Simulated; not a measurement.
# Cs2GaF6, revPBE0: a self-consistent calculation at fixed positions

Program: an electronic-structure code (development build), plane waves with its own PAW datasets. The cell is a known structure type with other elements put in, at an estimated volume. It was generated, and needn't be a real material.

## Input

Lengths are in Å, energies in eV and positions fractional. Keys for the starting density, mixing and convergence are left out.

```yaml
crystal:
  lattice:
    - [0.0, 4.251876, 4.251876]
    - [4.251876, 0.0, 4.251876]
    - [4.251876, 4.251876, 0.0]
  atoms:
    - { symbol: Cs, position: [0.25, 0.25, 0.25] }
    - { symbol: Cs, position: [0.75, 0.75, 0.75] }
    - { symbol: Ga, position: [0.0, 0.0, 0.0] }
    - { symbol: F, position: [0.7934, 0.2066, 0.2066] }
    - { symbol: F, position: [0.2066, 0.7934, 0.2066] }
    - { symbol: F, position: [0.2066, 0.7934, 0.7934] }
    - { symbol: F, position: [0.7934, 0.2066, 0.7934] }
    - { symbol: F, position: [0.2066, 0.2066, 0.7934] }
    - { symbol: F, position: [0.7934, 0.7934, 0.2066] }
kpoints:
  mp_grid: { grid: [2, 2, 2], shift: [0, 0, 0] }
magnetization:
  spin_polarized: false
scf:
  occupations: { method: fermi_dirac, width: 0.0988 }
hamiltonian:
  pseudopotentials: { kind: paw }
  xc: revpbe0
basis:
  ecutwfc: 420
```

## Result

The hybrid ran on the mesh above. Its free energy and density were then corrected to a 4×4×4 mesh, by adding the change that a revPBE run showed between the two meshes.

- Free energy: -20004.7773 eV per cell, -2222.7530 eV per atom (its zero depends on the PAW datasets)
- Valence electrons: 73
- k-points at the start of the run: 3
- Spin: not polarised

Electrons near each atom are the smooth valence density's integral over a sphere (radii in Å: Cs 1.40, Ga 1.40, F 0.96). The spheres may overlap, only waves up to 11 Å⁻¹ are summed, and the values aren't ionic charges.

| Atom | Electrons |
|---|---|
| Cs 1 | 6.76 |
| Cs 2 | 6.76 |
| Ga 3 | 15.38 |
| F 4 | 6.77 |
| F 5 | 6.77 |
| F 6 | 6.77 |
| F 7 | 6.77 |
| F 8 | 6.77 |
| F 9 | 6.77 |

Long-wave Fourier components of the smooth valence density, as its integral over the cell times exp(-iG·r), in electrons:

| h k l | d, Å | Re | Im |
|---|---|---|---|
| 0 0 1 | 4.910 | 21.2 | 0.00 |
| 0 1 0 | 4.910 | 21.2 | 0.00 |
| 1 0 0 | 4.910 | 21.2 | 0.00 |
| 1 1 1 | 4.910 | 21.2 | 0.00 |
| 0 1 1 | 4.252 | 14.6 | 0.00 |
| 1 0 1 | 4.252 | 14.6 | 0.00 |
| 1 1 0 | 4.252 | 14.6 | 0.00 |
| 0 1 -1 | 3.006 | 7.14 | 0.00 |
| 1 0 -1 | 3.006 | 7.14 | 0.00 |
| 1 1 2 | 3.006 | 7.14 | 0.00 |
| 1 -1 0 | 3.006 | 7.14 | 0.00 |
| 1 2 1 | 3.006 | 7.14 | 0.00 |
| 2 1 1 | 3.006 | 7.14 | 0.00 |
| 0 1 2 | 2.564 | 6.27 | 0.00 |

This state isn't known to be the ground state.
